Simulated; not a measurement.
# Ce2B12, a composed functional: a self-consistent calculation at fixed positions

Program: an electronic-structure code (development build), plane waves with its own PAW datasets. The cell is strained, with displaced atoms. It was generated, and needn't be a real material.

## Input

Lengths are in Å, energies in eV and positions fractional. Keys for the starting density, mixing and convergence are left out.

```yaml
crystal:
  lattice:
    - [8.102983, -0.027774, -0.019478]
    - [-0.013887, 3.981351, 0.000604]
    - [-0.009739, 0.000604, 4.026083]
  atoms:
    - { symbol: Ce, position: [0.239396, 0.546958, 0.438469] }
    - { symbol: Ce, position: [0.738099, 0.4581, 0.500633] }
    - { symbol: B, position: [0.008539, 0.014198, 0.321978] }
    - { symbol: B, position: [0.483422, 0.991028, 0.285234] }
    - { symbol: B, position: [0.992472, 0.988044, 0.639574] }
    - { symbol: B, position: [0.488341, 0.986931, 0.664865] }
    - { symbol: B, position: [0.153686, 0.985622, 0.008105] }
    - { symbol: B, position: [0.658401, 0.064956, 0.013073] }
    - { symbol: B, position: [0.359653, 0.001243, 0.999525] }
    - { symbol: B, position: [0.864819, 0.972964, 0.019735] }
    - { symbol: B, position: [0.997707, 0.336324, 0.004979] }
    - { symbol: B, position: [0.488237, 0.321472, 0.004617] }
    - { symbol: B, position: [0.990096, 0.762534, 0.955886] }
    - { symbol: B, position: [0.50953, 0.745321, 0.965954] }
kpoints:
  mp_grid: { grid: [3, 5, 5], shift: [0.5, 0.5, 0.0] }
magnetization:
  spin_polarized: false
scf:
  occupations: { method: fermi_dirac, width: 0.0183 }
  lower_state_search: "off"
hamiltonian:
  pseudopotentials: { kind: paw }
  xc:
    exchange: { pbe: { weight: 1.0, kappa: 1.088, mu: 0.1396 } }
    correlation: lda
basis:
  ecutwfc: 420
```

## Result

- Free energy: -15001.5265 eV per cell, -1071.5376 eV per atom (its zero depends on the PAW datasets)
- Energy extrapolated to zero smearing: -15001.5196 eV per cell
- Valence electrons: 60
- k-points at the start of the run: 38
- Spin: not polarised

Electrons near each atom are the smooth valence density's integral over a sphere (radii in Å: Ce 1.40, B 1.15). The spheres may overlap, only waves up to 11 Å⁻¹ are summed, and the values aren't ionic charges.

| Atom | Electrons |
|---|---|
| Ce 1 | 9.45 |
| Ce 2 | 9.42 |
| B 3 | 4.16 |
| B 4 | 4.11 |
| B 5 | 3.99 |
| B 6 | 3.79 |
| B 7 | 3.61 |
| B 8 | 3.48 |
| B 9 | 4.15 |
| B 10 | 4.01 |
| B 11 | 3.29 |
| B 12 | 3.64 |
| B 13 | 4.40 |
| B 14 | 4.05 |

Long-wave Fourier components of the smooth valence density, as the integral over the cell of the density times exp(-iG·r), in electrons:

| h k l | d, Å | Re | Im |
|---|---|---|---|
| 1 0 0 | 8.103 | 0.09 | -0.35 |
| 2 0 0 | 4.051 | 0.34 | -0.61 |
| 0 0 1 | 4.026 | -0.82 | -2.76 |
| 0 1 0 | 3.981 | 1.01 | 0.73 |
| 1 0 -1 | 3.612 | 1.88 | -0.05 |
| 1 0 1 | 3.599 | -2.96 | -0.47 |
| 1 -1 0 | 3.583 | -3.29 | -1.26 |
| 1 1 0 | 3.563 | 3.79 | 0.24 |
| 2 0 -1 | 2.863 | 9.70 | -0.46 |
| 2 -1 0 | 2.849 | 11.2 | 1.21 |
| 2 0 1 | 2.849 | 8.91 | 3.41 |
| 0 1 1 | 2.831 | 8.63 | 0.87 |
| 0 1 -1 | 2.830 | 9.62 | -0.71 |
| 2 1 0 | 2.830 | 10.1 | 2.56 |

This state isn't known to be the ground state. Spin polarisation was switched off, and a magnetic state may lie much lower.
